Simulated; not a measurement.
# Hg2Se2, PBE: a self-consistent calculation at fixed positions

Program: an electronic-structure code (development build), plane waves with its own PAW datasets. The cell is a slab in vacuum. It was generated, and needn't be a real material.

## Input

Lengths are in Å, energies in eV and positions fractional. Keys for the starting density, mixing and convergence are left out.

```yaml
crystal:
  lattice:
    - [4.280841, 0.0, 0.0]
    - [2.195057, 3.759678, 0.0]
    - [0.0, 0.0, 23.26487179]
  atoms:
    - { symbol: Hg, position: [0.271918, 0.259751, 0.48568622] }
    - { symbol: Hg, position: [0.605237, 0.522551, 0.6346423] }
    - { symbol: Se, position: [0.275612, 0.284851, 0.3653577] }
    - { symbol: Se, position: [0.577738, 0.567378, 0.51915749] }
kpoints:
  mp_grid: { grid: [5, 5, 1], shift: [0.5, 0.5, 0.0] }
magnetization:
  spin_polarized: false
scf:
  occupations: { method: fermi_dirac }
  lower_state_search: "off"
hamiltonian:
  pseudopotentials: { kind: paw }
  xc: pbe
efield:
  axis: 3
  dipole_correction: true
basis:
  ecutwfc: 420
```

## Result

- Free energy: -38562.9131 eV per cell, -9640.7283 eV per atom (its zero depends on the PAW datasets)
- Energy extrapolated to zero smearing: -38562.8049 eV per cell
- Valence electrons: 72
- k-points at the start of the run: 13
- Spin: not polarised

Electrons near each atom are the smooth valence density's integral over a sphere (radii in Å: Hg 1.40, Se 1.40). The spheres may overlap, only waves up to 11 Å⁻¹ are summed, and the values aren't ionic charges.

| Atom | Electrons |
|---|---|
| Hg 1 | 18.61 |
| Hg 2 | 18.48 |
| Se 3 | 14.54 |
| Se 4 | 15.08 |

Long-wave Fourier components of the smooth valence density, as its integral over the cell times exp(-iG·r), in electrons:

| h k l | d, Å | Re | Im |
|---|---|---|---|
| 0 0 1 | 23.265 | -59.1 | 3.05 |
| 0 0 2 | 11.632 | 29.8 | -3.96 |
| 0 0 3 | 7.755 | -4.23 | 2.33 |
| 0 0 4 | 5.816 | -1.82 | 0.32 |
| 0 0 5 | 4.653 | -11.8 | -1.95 |
| 0 0 6 | 3.877 | 31.7 | 1.59 |
| 0 1 0 | 3.760 | -29.3 | -19.3 |
| 1 1 0 | 3.743 | -7.88 | -12.8 |
| 0 1 1 | 3.712 | 11.0 | 5.82 |
| 0 1 -1 | 3.712 | 35.5 | 26.0 |
| 1 0 0 | 3.697 | -26.2 | -11.6 |
| 1 1 1 | 3.696 | 20.0 | 28.8 |
| 1 1 -1 | 3.696 | -5.15 | -7.44 |
| 1 0 1 | 3.651 | 3.94 | 2.33 |

This state isn't known to be the ground state.
